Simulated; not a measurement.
# F6Rb2Sn, r2SCAN with spin-orbit coupling: a self-consistent calculation at fixed positions

Program: an electronic-structure code (development build), plane waves with its own PAW datasets. The cell is a known structure type with other elements put in, at an estimated volume. It was generated, and needn't be a real material.

## Input

Lengths are in Å, energies in eV and positions fractional. Keys for the starting density, mixing and convergence are left out.

```yaml
crystal:
  lattice:
    - [6.259481, 0.0, 0.0]
    - [-3.12974, 5.420873, 0.0]
    - [0.0, 0.0, 4.89784]
  atoms:
    - { symbol: F, position: [0.167, 0.833, 0.206] }
    - { symbol: F, position: [0.167, 0.334, 0.206] }
    - { symbol: F, position: [0.666, 0.833, 0.206] }
    - { symbol: F, position: [0.833, 0.167, 0.794] }
    - { symbol: F, position: [0.334, 0.167, 0.794] }
    - { symbol: F, position: [0.833, 0.666, 0.794] }
    - { symbol: Rb, position: [0.3333, 0.6667, 0.691] }
    - { symbol: Rb, position: [0.6667, 0.3333, 0.309] }
    - { symbol: Sn, position: [0.0, 0.0, 0.0] }
kpoints:
  mp_grid: { grid: [4, 4, 4], shift: [0.0, 0.0, 0.0] }
magnetization:
  noncollinear: true
  spin_orbit: true
scf:
  occupations: { method: methfessel_paxton, width: 0.2163 }
hamiltonian:
  pseudopotentials: { kind: paw_fr }
  xc: r2scan
basis:
  ecutwfc: 500
```

## Result

- Free energy: -17443.4535 eV per cell, -1938.1615 eV per atom (its zero depends on the PAW datasets)
- Energy extrapolated to zero smearing: -17443.4535 eV per cell
- Valence electrons: 74
- k-points at the start of the run: 24
- Spin: spinor wavefunctions, with every site's spin moment under 0.01 μB

Electrons near each atom are the smooth valence density's integral over a sphere (radii in Å: F 0.96, Rb 1.40, Sn 1.40). The spheres may overlap, only waves up to 11 Å⁻¹ are summed, and the values aren't ionic charges.

| Atom | Electrons |
|---|---|
| F 1 | 6.70 |
| F 2 | 6.70 |
| F 3 | 6.70 |
| F 4 | 6.70 |
| F 5 | 6.70 |
| F 6 | 6.70 |
| Rb 7 | 7.45 |
| Rb 8 | 7.45 |
| Sn 9 | 12.30 |

Long-wave Fourier components of the smooth valence density, as its integral over the cell times exp(-iG·r), in electrons:

| h k l | d, Å | Re | Im |
|---|---|---|---|
| 0 1 0 | 5.421 | 10.8 | 0.00 |
| 1 0 0 | 5.421 | 10.8 | 0.00 |
| 1 -1 0 | 5.421 | 10.8 | 0.00 |
| 0 0 1 | 4.898 | 16.7 | 0.00 |
| 0 1 1 | 3.634 | 14.3 | 0.00 |
| 0 1 -1 | 3.634 | 10.8 | 0.00 |
| 1 0 1 | 3.634 | 10.8 | 0.00 |
| 1 0 -1 | 3.634 | 14.3 | 0.00 |
| 1 -1 1 | 3.634 | 14.3 | 0.00 |
| 1 -1 -1 | 3.634 | 10.8 | 0.00 |
| 1 1 0 | 3.130 | 5.68 | 0.00 |
| 1 -2 0 | 3.130 | 5.68 | 0.00 |
| 2 -1 0 | 3.130 | 5.68 | 0.00 |
| 0 2 0 | 2.710 | -11.9 | 0.00 |

This state isn't known to be the ground state.
